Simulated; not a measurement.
# SnCl6, r2SCAN: a self-consistent calculation at fixed positions

Program: an electronic-structure code (development build), plane waves with its own PAW datasets. The system is an isolated atom, molecule or cluster in a periodic box.

## Input

Lengths are in Å, energies in eV and positions fractional. Keys for the starting density, mixing and convergence are left out.

```yaml
crystal:
  lattice:
    - [13.82659, 0.0, 0.0]
    - [0.0, 13.208953, 0.0]
    - [0.0, 0.0, 14.102478]
  atoms:
    - { symbol: Sn, position: [0.496832855, 0.498665874, 0.501572247] }
    - { symbol: Cl, position: [0.548149322, 0.568043907, 0.357941573] }
    - { symbol: Cl, position: [0.406429245, 0.382154674, 0.409143905] }
    - { symbol: Cl, position: [0.445138485, 0.418413987, 0.642058427] }
    - { symbol: Cl, position: [0.584848988, 0.617845326, 0.585936577] }
    - { symbol: Cl, position: [0.365083726, 0.607967353, 0.50315721] }
    - { symbol: Cl, position: [0.634916274, 0.387056168, 0.501186942] }
kpoints:
  mp_grid: { grid: [1, 1, 1], shift: [0.0, 0.0, 0.0] }
magnetization:
  spin_polarized: false
scf:
  occupations: { method: fermi_dirac }
  lower_state_search: "off"
hamiltonian:
  pseudopotentials: { kind: paw }
  xc: r2scan
basis:
  ecutwfc: 500
```

## Result

- Free energy: -12542.9425 eV per cell, -1791.8489 eV per atom (its zero depends on the PAW datasets)
- Energy extrapolated to zero smearing: -12542.7460 eV per cell
- Valence electrons: 56
- k-points at the start of the run: 1
- Spin: not polarised

Electrons near each atom are the smooth valence density's integral over a sphere (radii in Å: Sn 1.40, Cl 1.28). The spheres may overlap, only waves up to 11 Å⁻¹ are summed, and the values aren't ionic charges.

| Atom | Electrons |
|---|---|
| Sn 1 | 12.54 |
| Cl 2 | 6.15 |
| Cl 3 | 6.13 |
| Cl 4 | 6.14 |
| Cl 5 | 6.16 |
| Cl 6 | 6.16 |
| Cl 7 | 6.11 |

Long-wave Fourier components of the smooth valence density, as its integral over the cell times exp(-iG·r), in electrons:

| h k l | d, Å | Re | Im |
|---|---|---|---|
| 0 0 1 | 14.102 | -47.1 | 0.14 |
| 1 0 0 | 13.827 | -46.7 | -0.85 |
| 0 1 0 | 13.209 | -45.8 | -0.80 |
| 1 0 1 | 9.873 | 38.5 | 0.48 |
| 1 0 -1 | 9.873 | 39.3 | 0.76 |
| 0 1 1 | 9.641 | 38.4 | 0.56 |
| 0 1 -1 | 9.641 | 38.6 | 0.46 |
| 1 1 0 | 9.551 | 38.4 | 1.25 |
| 1 -1 0 | 9.551 | 39.0 | 0.21 |
| 1 1 1 | 7.908 | -34.0 | -0.90 |
| 1 1 -1 | 7.908 | -32.8 | -0.87 |
| 1 -1 1 | 7.908 | -31.1 | -0.36 |
| 1 -1 -1 | 7.908 | -31.5 | -0.18 |
| 0 0 2 | 7.051 | 27.3 | -0.41 |

This state isn't known to be the ground state.
